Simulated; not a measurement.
# Ag2Ge2Ca, r2SCAN: a self-consistent calculation at fixed positions

Program: an electronic-structure code (development build), plane waves with its own PAW datasets. The cell matches entry 7209366 of the Crystallography Open Database, at 0.978 times its volume per atom.

## Input

Lengths are in Å, energies in eV and positions fractional. Keys for the starting density, mixing and convergence are left out.

```yaml
crystal:
  lattice:
    - [0.0, 4.298222, 0.0]
    - [4.298222, 0.0, 0.0]
    - [2.149111, 2.149111, -5.424892]
  atoms:
    - { symbol: Ag, position: [0.75, 0.25, 0.5] }
    - { symbol: Ag, position: [0.25, 0.75, 0.5] }
    - { symbol: Ge, position: [0.389, 0.389, 0.222] }
    - { symbol: Ge, position: [0.611, 0.611, 0.778] }
    - { symbol: Ca, position: [0.0, 0.0, 0.0] }
kpoints:
  mp_grid: { grid: [5, 5, 4], shift: [0.0, 0.0, 0.5] }
magnetization:
  spin_polarized: false
scf:
  occupations: { method: cold, width: 0.1262 }
  lower_state_search: "off"
hamiltonian:
  pseudopotentials: { kind: paw }
  xc: r2scan
basis:
  ecutwfc: 500
```

## Result

- Free energy: -25636.9600 eV per cell, -5127.3920 eV per atom (its zero depends on the PAW datasets)
- Energy extrapolated to zero smearing: -25636.9617 eV per cell
- Valence electrons: 76
- k-points at the start of the run: 30
- Spin: not polarised

Electrons near each atom are the smooth valence density's integral over a sphere (radii in Å: Ag 1.40, Ge 1.40, Ca 1.40). The spheres may overlap, only waves up to 11 Å⁻¹ are summed, and the values aren't ionic charges.

| Atom | Electrons |
|---|---|
| Ag 1 | 18.23 |
| Ag 2 | 18.23 |
| Ge 3 | 13.11 |
| Ge 4 | 13.11 |
| Ca 5 | 8.39 |

Long-wave Fourier components of the smooth valence density, as its integral over the cell times exp(-iG·r), in electrons:

| h k l | d, Å | Re | Im |
|---|---|---|---|
| 0 0 1 | 5.425 | -20.9 | 0.00 |
| 0 1 0 | 3.996 | -10.3 | 0.00 |
| 0 1 1 | 3.996 | -10.3 | 0.00 |
| 1 0 0 | 3.996 | -10.3 | 0.00 |
| 1 0 1 | 3.996 | -10.3 | 0.00 |
| 1 1 1 | 3.039 | -0.44 | 0.00 |
| 1 -1 0 | 3.039 | -0.43 | 0.00 |
| 0 1 2 | 2.767 | 14.4 | 0.00 |
| 0 1 -1 | 2.767 | 14.4 | 0.00 |
| 1 0 2 | 2.767 | 14.4 | 0.00 |
| 1 0 -1 | 2.767 | 14.4 | 0.00 |
| 0 0 2 | 2.712 | 11.3 | 0.00 |
| 1 1 0 | 2.651 | 31.0 | 0.00 |
| 1 1 2 | 2.651 | 31.0 | 0.00 |

This state isn't known to be the ground state.
